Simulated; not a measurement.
# YV2O8K3, PBE: a self-consistent calculation at fixed positions

Program: an electronic-structure code (development build), plane waves with its own PAW datasets. The cell is strained, with displaced atoms. It was generated, and needn't be a real material.

## Input

Lengths are in Å, energies in eV and positions fractional. Keys for the starting density, mixing and convergence are left out.

```yaml
crystal:
  lattice:
    - [5.80668766, -0.0048282, 0.00287927]
    - [-2.90752518, 5.04976651, 0.00382734]
    - [0.0037303, 0.00787938, 7.55574223]
  atoms:
    - { symbol: "Y", position: [0.01828574, 0.00834853, 0.49082709] }
    - { symbol: V, position: [0.66610425, 0.31224081, 0.7553169], spin: 2.0 }
    - { symbol: V, position: [0.35224424, 0.67303301, 0.25745473], spin: 2.0 }
    - { symbol: O, position: [0.67692068, 0.32835731, 0.96287766] }
    - { symbol: O, position: [0.34056015, 0.66593839, 0.0452378] }
    - { symbol: O, position: [0.35230561, 0.18698624, 0.68368116] }
    - { symbol: O, position: [0.81369654, 0.18166499, 0.65801564] }
    - { symbol: O, position: [0.81054734, 0.646168, 0.65986915] }
    - { symbol: O, position: [0.18973765, 0.33883082, 0.34924103] }
    - { symbol: O, position: [0.19423599, 0.81985238, 0.32334535] }
    - { symbol: O, position: [0.67844207, 0.83392271, 0.3261853] }
    - { symbol: K, position: [0.69265534, 0.36238147, 0.27889331] }
    - { symbol: K, position: [0.3142592, 0.63619196, 0.7084044] }
    - { symbol: K, position: [0.99006194, 0.99238587, 0.9975262] }
kpoints:
  mp_grid: { grid: [4, 4, 3], shift: [0.0, 0.0, 0.5] }
magnetization:
  spin_polarized: true
scf:
  occupations: { method: fermi_dirac }
hamiltonian:
  pseudopotentials: { kind: paw }
  xc: pbe
basis:
  ecutwfc: 420
```

## Result

- Free energy: -18840.7907 eV per cell, -1345.7708 eV per atom (its zero depends on the PAW datasets)
- Energy extrapolated to zero smearing: -18840.7907 eV per cell
- Valence electrons: 112
- k-points at the start of the run: 26
- Spin: collinear, with every site's spin moment under 0.01 μB

Electrons near each atom are the smooth valence density's integral over a sphere (radii in Å: Y 1.40, V 1.40, O 0.95, K 1.40). The spheres may overlap, only waves up to 11 Å⁻¹ are summed, and the values aren't ionic charges.

| Atom | Electrons |
|---|---|
| Y 1 | 9.36 |
| V 2 | 15.79 |
| V 3 | 15.34 |
| O 4 | 5.84 |
| O 5 | 5.76 |
| O 6 | 5.79 |
| O 7 | 5.88 |
| O 8 | 5.68 |
| O 9 | 5.77 |
| O 10 | 5.84 |
| O 11 | 5.78 |
| K 12 | 7.90 |
| K 13 | 7.87 |
| K 14 | 7.80 |

Long-wave Fourier components of the smooth valence density, as its integral over the cell times exp(-iG·r), in electrons:

| h k l | d, Å | Re | Im |
|---|---|---|---|
| 0 0 1 | 7.556 | -11.2 | -0.76 |
| 0 1 0 | 5.047 | -5.37 | -1.30 |
| 1 -1 0 | 5.037 | -3.75 | 0.95 |
| 1 0 0 | 5.030 | -5.01 | 1.14 |
| 0 1 1 | 4.201 | 15.6 | -0.25 |
| 0 1 -1 | 4.193 | -24.9 | 0.58 |
| 1 -1 -1 | 4.191 | -23.7 | 0.83 |
| 1 -1 1 | 4.191 | 9.84 | -2.78 |
| 1 0 1 | 4.191 | -22.1 | 1.93 |
| 1 0 -1 | 4.183 | 9.44 | 1.93 |
| 0 0 2 | 3.778 | -23.5 | 1.09 |
| 0 1 2 | 3.027 | 17.6 | 1.28 |
| 1 0 2 | 3.023 | 20.2 | 0.65 |
| 1 -1 -2 | 3.022 | 17.2 | -0.67 |

This state isn't known to be the ground state.
